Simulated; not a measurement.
# S6Ba2SbBi, PBE: a self-consistent calculation at fixed positions

Program: an electronic-structure code (development build), plane waves with its own PAW datasets. The cell is a known structure type with other elements put in, at an estimated volume. It was generated, and needn't be a real material.

## Input

Lengths are in Å, energies in eV and positions fractional. Keys for the starting density, mixing and convergence are left out.

```yaml
crystal:
  lattice:
    - [6.955054, 0.0, 0.0]
    - [3.458799, 6.034025, 0.0]
    - [3.458799, 2.004113, 5.691486]
  atoms:
    - { symbol: S, position: [0.2319, 0.2984, 0.7271] }
    - { symbol: S, position: [0.7271, 0.2319, 0.2984] }
    - { symbol: S, position: [0.2984, 0.7271, 0.2319] }
    - { symbol: S, position: [0.7681, 0.7016, 0.2729] }
    - { symbol: S, position: [0.2729, 0.7681, 0.7016] }
    - { symbol: S, position: [0.7016, 0.2729, 0.7681] }
    - { symbol: Ba, position: [0.2566, 0.2566, 0.2566] }
    - { symbol: Ba, position: [0.7434, 0.7434, 0.7434] }
    - { symbol: Sb, position: [0.5, 0.5, 0.5] }
    - { symbol: Bi, position: [0.0, 0.0, 0.0] }
kpoints:
  mp_grid: { grid: [3, 3, 3], shift: [0.0, 0.0, 0.0] }
magnetization:
  spin_polarized: false
scf:
  occupations: { method: fermi_dirac }
  lower_state_search: "off"
hamiltonian:
  pseudopotentials: { kind: paw }
  xc: pbe
basis:
  ecutwfc: 420
```

## Result

- Free energy: -36199.6281 eV per cell, -3619.9628 eV per atom (its zero depends on the PAW datasets)
- Energy extrapolated to zero smearing: -36199.5966 eV per cell
- Valence electrons: 86
- k-points at the start of the run: 6
- Spin: not polarised

Electrons near each atom are the smooth valence density's integral over a sphere (radii in Å: S 1.32, Ba 1.40, Sb 1.40, Bi 1.40). The spheres may overlap, only waves up to 11 Å⁻¹ are summed, and the values aren't ionic charges.

| Atom | Electrons |
|---|---|
| S 1 | 5.50 |
| S 2 | 5.50 |
| S 3 | 5.50 |
| S 4 | 5.50 |
| S 5 | 5.50 |
| S 6 | 5.50 |
| Ba 7 | 7.32 |
| Ba 8 | 7.32 |
| Sb 9 | 13.72 |
| Bi 10 | 12.82 |

Long-wave Fourier components of the smooth valence density, as its integral over the cell times exp(-iG·r), in electrons:

| h k l | d, Å | Re | Im |
|---|---|---|---|
| 0 0 1 | 5.691 | -4.18 | 0.00 |
| 0 1 0 | 5.691 | -4.18 | 0.00 |
| 1 0 0 | 5.691 | -4.18 | 0.00 |
| 1 1 1 | 5.671 | 0.03 | 0.00 |
| 0 1 1 | 4.925 | 19.2 | 0.00 |
| 1 0 1 | 4.925 | 19.2 | 0.00 |
| 1 1 0 | 4.925 | 19.2 | 0.00 |
| 0 1 -1 | 3.487 | 20.8 | 0.00 |
| 1 -1 0 | 3.487 | 20.8 | 0.00 |
| 1 0 -1 | 3.487 | 20.8 | 0.00 |
| 1 2 1 | 3.478 | 20.9 | 0.00 |
| 2 1 1 | 3.478 | 20.9 | 0.00 |
| 1 1 2 | 3.478 | 20.9 | 0.00 |
| 1 -1 1 | 2.973 | -0.86 | 0.00 |

This state isn't known to be the ground state.
